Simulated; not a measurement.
# BaP2Pb2, r2SCAN: a self-consistent calculation at fixed positions

Program: an electronic-structure code (development build), plane waves with its own PAW datasets. The cell is a known structure type with other elements put in, at an estimated volume. It was generated, and needn't be a real material.

## Input

Lengths are in Å, energies in eV and positions fractional. Keys for the starting density, mixing and convergence are left out.

```yaml
crystal:
  lattice:
    - [0.0, 4.409656, 0.0]
    - [4.409656, 0.0, 0.0]
    - [2.204828, 2.204828, -7.256895]
  atoms:
    - { symbol: Ba, position: [0.0, 0.0, 0.0] }
    - { symbol: P, position: [0.3607, 0.3607, 0.2786] }
    - { symbol: P, position: [0.6393, 0.6393, 0.7214] }
    - { symbol: Pb, position: [0.75, 0.25, 0.5] }
    - { symbol: Pb, position: [0.25, 0.75, 0.5] }
kpoints:
  mp_grid: { grid: [4, 4, 3], shift: [0.5, 0.5, 0.5] }
magnetization:
  spin_polarized: false
scf:
  occupations: { method: fermi_dirac }
  lower_state_search: "off"
hamiltonian:
  pseudopotentials: { kind: paw }
  xc: r2scan
basis:
  ecutwfc: 500
```

## Result

- Free energy: -31324.2558 eV per cell, -6264.8512 eV per atom (its zero depends on the PAW datasets)
- Energy extrapolated to zero smearing: -31324.2081 eV per cell
- Valence electrons: 48
- k-points at the start of the run: 16
- Spin: not polarised

Electrons near each atom are the smooth valence density's integral over a sphere (radii in Å: Ba 1.40, P 1.39, Pb 1.40). The spheres may overlap, only waves up to 11 Å⁻¹ are summed, and the values aren't ionic charges.

| Atom | Electrons |
|---|---|
| Ba 1 | 7.30 |
| P 2 | 4.49 |
| P 3 | 4.49 |
| Pb 4 | 12.22 |
| Pb 5 | 12.22 |

Long-wave Fourier components of the smooth valence density, as its integral over the cell times exp(-iG·r), in electrons:

| h k l | d, Å | Re | Im |
|---|---|---|---|
| 0 0 1 | 7.257 | -18.2 | 0.00 |
| 0 1 0 | 4.219 | 1.37 | 0.00 |
| 0 1 1 | 4.219 | 1.37 | 0.00 |
| 1 0 0 | 4.219 | 1.37 | 0.00 |
| 1 0 1 | 4.219 | 1.37 | 0.00 |
| 0 0 2 | 3.628 | 17.4 | 0.00 |
| 0 1 2 | 3.259 | 7.67 | 0.00 |
| 0 1 -1 | 3.259 | 7.67 | 0.00 |
| 1 0 2 | 3.259 | 7.67 | 0.00 |
| 1 0 -1 | 3.259 | 7.67 | 0.00 |
| 1 1 1 | 3.118 | -8.07 | 0.00 |
| 1 -1 0 | 3.118 | -8.07 | 0.00 |
| 1 1 0 | 2.865 | 16.9 | 0.00 |
| 1 1 2 | 2.865 | 16.9 | 0.00 |

This state isn't known to be the ground state.
